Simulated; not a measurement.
# Na3SO4F, a composed functional: a self-consistent calculation at fixed positions

Program: an electronic-structure code (development build), plane waves with its own PAW datasets. The cell matches entry 9000296 of the Crystallography Open Database, at 1.012 times its volume per atom.

## Input

Lengths are in Å, energies in eV and positions fractional. Keys for the starting density, mixing and convergence are left out.

```yaml
crystal:
  lattice:
    - [4.865117, 0.0, 0.0]
    - [-0.15282, 4.862718, 0.0]
    - [-0.15282, -0.1577, 4.860158]
  atoms:
    - { symbol: Na, position: [0.5, 0.5, 0.0] }
    - { symbol: Na, position: [0.0, 0.5, 0.5] }
    - { symbol: Na, position: [0.5, 0.0, 0.5] }
    - { symbol: S, position: [0.496, 0.496, 0.496] }
    - { symbol: O, position: [0.315, 0.315, 0.315] }
    - { symbol: O, position: [0.671, 0.671, 0.325] }
    - { symbol: O, position: [0.325, 0.671, 0.671] }
    - { symbol: O, position: [0.671, 0.325, 0.671] }
    - { symbol: F, position: [0.0, 0.0, 0.0] }
kpoints:
  mp_grid: { grid: [4, 4, 4], shift: [0.5, 0.5, 0.5] }
magnetization:
  spin_polarized: false
scf:
  occupations: { method: cold, width: 0.182 }
  lower_state_search: "off"
hamiltonian:
  pseudopotentials: { kind: paw }
  xc: { exchange: pbe, correlation: pbe }
basis:
  ecutwfc: 420
```

## Result

- Free energy: -8437.2666 eV per cell, -937.4741 eV per atom (its zero depends on the PAW datasets)
- Energy extrapolated to zero smearing: -8437.2666 eV per cell
- Valence electrons: 64
- k-points at the start of the run: 10
- Spin: not polarised

Electrons near each atom are the smooth valence density's integral over a sphere (radii in Å: Na 1.40, S 1.32, O 0.95, F 0.96). The spheres may overlap, only waves up to 11 Å⁻¹ are summed, and the values aren't ionic charges.

| Atom | Electrons |
|---|---|
| Na 1 | 9.40 |
| Na 2 | 9.40 |
| Na 3 | 9.40 |
| S 4 | 10.51 |
| O 5 | 6.02 |
| O 6 | 6.04 |
| O 7 | 6.04 |
| O 8 | 6.04 |
| F 9 | 6.63 |

Long-wave Fourier components of the smooth valence density, as the integral over the cell of the density times exp(-iG·r), in electrons:

| h k l | d, Å | Re | Im |
|---|---|---|---|
| 0 0 1 | 4.860 | -14.8 | -0.36 |
| 0 1 0 | 4.860 | -14.8 | -0.36 |
| 1 0 0 | 4.860 | -14.8 | -0.36 |
| 1 -1 0 | 3.494 | 6.15 | 0.00 |
| 0 1 -1 | 3.494 | 6.15 | 0.00 |
| 1 0 -1 | 3.494 | 6.15 | 0.00 |
| 0 1 1 | 3.382 | 5.49 | -0.13 |
| 1 0 1 | 3.382 | 5.49 | -0.13 |
| 1 1 0 | 3.382 | 5.49 | -0.13 |
| 1 1 -1 | 2.837 | 21.6 | -12.3 |
| 1 -1 1 | 2.837 | 21.6 | -12.3 |
| 1 -1 -1 | 2.837 | 21.6 | 12.3 |
| 1 1 1 | 2.719 | 20.2 | 12.3 |
| 0 0 2 | 2.430 | 15.5 | -0.44 |

This state isn't known to be the ground state.
